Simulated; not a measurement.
# Co3TbGa2, PBE: a self-consistent calculation at fixed positions

Program: an electronic-structure code (development build), plane waves with its own PAW datasets. The cell is strained, with displaced atoms. It was generated, and needn't be a real material.

## Input

Lengths are in Å, energies in eV and positions fractional. Keys for the starting density, mixing and convergence are left out.

```yaml
crystal:
  lattice:
    - [4.505335, 7.885343, 0.03108]
    - [-4.467325, 7.863398, 0.097462]
    - [-0.030604, 0.034214, 4.166247]
  atoms:
    - { symbol: Co, position: [0.482736, 0.500117, 0.503758] }
    - { symbol: Co, position: [0.520423, 0.008546, 0.4386] }
    - { symbol: Co, position: [0.998334, 0.499298, 0.490554] }
    - { symbol: Tb, position: [0.990553, 0.008622, 0.99375] }
    - { symbol: Ga, position: [0.318957, 0.333752, 0.040212] }
    - { symbol: Ga, position: [0.657451, 0.668133, 0.972098] }
kpoints:
  mp_grid: { grid: [3, 3, 4], shift: [0.0, 0.5, 0.0] }
magnetization:
  spin_polarized: true
scf:
  occupations: { method: fermi_dirac }
hamiltonian:
  pseudopotentials: { kind: paw }
  xc: pbe
basis:
  ecutwfc: 420
```

## Result

- Free energy: -32875.1032 eV per cell, -5479.1839 eV per atom (its zero depends on the PAW datasets)
- Energy extrapolated to zero smearing: -32874.8840 eV per cell
- Valence electrons: 96
- k-points at the start of the run: 19
- Spin: collinear
- Total spin moment of the cell: about -0.8 μB

Electrons near each atom are the smooth valence density's integral over a sphere (radii in Å: Co 1.39, Tb 1.40, Ga 1.40). The spheres may overlap, only waves up to 11 Å⁻¹ are summed, and the values aren't ionic charges. The spin moments are the program's own, from other spheres that don't overlap.

| Atom | Electrons | Spin moment, μB |
|---|---|---|
| Co 1 | 15.73 | -2.23 |
| Co 2 | 15.75 | -2.20 |
| Co 3 | 15.74 | -2.21 |
| Tb 4 | 16.58 | 5.45 |
| Ga 5 | 11.52 | 0.06 |
| Ga 6 | 11.47 | 0.08 |

Long-wave Fourier components of the smooth valence density, as its integral over the cell times exp(-iG·r), in electrons:

| h k l | d, Å | Re | Im |
|---|---|---|---|
| 1 1 0 | 7.873 | -11.4 | 3.67 |
| 1 0 0 | 7.812 | -10.6 | 0.63 |
| 0 1 0 | 7.779 | -11.2 | -1.79 |
| 2 1 0 | 4.541 | 20.9 | -3.98 |
| 1 2 0 | 4.521 | 21.9 | 2.78 |
| 1 -1 0 | 4.486 | 21.2 | 5.97 |
| 0 0 1 | 4.165 | -7.52 | -6.19 |
| 2 2 0 | 3.937 | 45.1 | -2.73 |
| 2 0 0 | 3.906 | 44.1 | -0.21 |
| 0 2 0 | 3.889 | 45.0 | -2.75 |
| 1 1 1 | 3.707 | 20.0 | 3.08 |
| 0 1 1 | 3.704 | 14.1 | -3.54 |
| 1 0 -1 | 3.683 | 19.1 | -4.65 |
| 1 0 1 | 3.668 | 13.0 | 4.51 |

This state isn't known to be the ground state. An open f shell has many self-consistent states, and a run often ends in a higher one.
